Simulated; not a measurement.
# AlSn3, a composed functional: a self-consistent calculation at fixed positions

Program: an electronic-structure code (development build), plane waves with its own PAW datasets. The cell is a known structure type with other elements put in, at an estimated volume. It was generated, and needn't be a real material.

## Input

Lengths are in Å, energies in eV and positions fractional. Keys for the starting density, mixing and convergence are left out.

```yaml
crystal:
  lattice:
    - [4.525271, 0.0, 0.0]
    - [0.0, 4.525271, 0.0]
    - [0.0, 0.0, 4.525271]
  atoms:
    - { symbol: Al, position: [0.0, 0.0, 0.0] }
    - { symbol: Sn, position: [0.0, 0.5, 0.5] }
    - { symbol: Sn, position: [0.5, 0.0, 0.5] }
    - { symbol: Sn, position: [0.5, 0.5, 0.0] }
kpoints:
  mp_grid: { grid: [2, 2, 2], shift: [0, 0, 0] }
magnetization:
  spin_polarized: false
scf:
  occupations: { method: fermi_dirac }
hamiltonian:
  pseudopotentials: { kind: paw }
  xc: { preset: r2scan0, exx: 0.064 }
basis:
  ecutwfc: 500
```

## Result

The hybrid ran on the mesh above. Its free energy and density were then corrected to a 4×4×4 mesh, by adding the change that an r2SCAN run showed between the two meshes.

- Free energy: -18654.8109 eV per cell, -4663.7027 eV per atom (its zero depends on the PAW datasets)
- Valence electrons: 45
- k-points at the start of the run: 4
- Spin: not polarised

Electrons near each atom are the smooth valence density's integral over a sphere (radii in Å: Al 1.40, Sn 1.40). The spheres may overlap, only waves up to 11 Å⁻¹ are summed, and the values aren't ionic charges.

| Atom | Electrons |
|---|---|
| Al 1 | 1.81 |
| Sn 2 | 12.21 |
| Sn 3 | 12.21 |
| Sn 4 | 12.21 |

Long-wave Fourier components of the smooth valence density, as its integral over the cell times exp(-iG·r), in electrons:

| h k l | d, Å | Re | Im |
|---|---|---|---|
| 0 0 1 | 4.525 | -9.25 | 0.00 |
| 0 1 0 | 4.525 | -9.25 | 0.00 |
| 1 0 0 | 4.525 | -9.25 | 0.00 |
| 0 1 1 | 3.200 | -7.99 | 0.00 |
| 0 1 -1 | 3.200 | -7.99 | 0.00 |
| 1 0 1 | 3.200 | -7.99 | 0.00 |
| 1 0 -1 | 3.200 | -7.99 | 0.00 |
| 1 1 0 | 3.200 | -7.99 | 0.00 |
| 1 -1 0 | 3.200 | -7.99 | 0.00 |
| 1 1 1 | 2.613 | 21.6 | 0.00 |
| 1 1 -1 | 2.613 | 21.6 | 0.00 |
| 1 -1 1 | 2.613 | 21.6 | 0.00 |
| 1 -1 -1 | 2.613 | 21.6 | 0.00 |
| 0 0 2 | 2.263 | 18.2 | 0.00 |

This state isn't known to be the ground state.
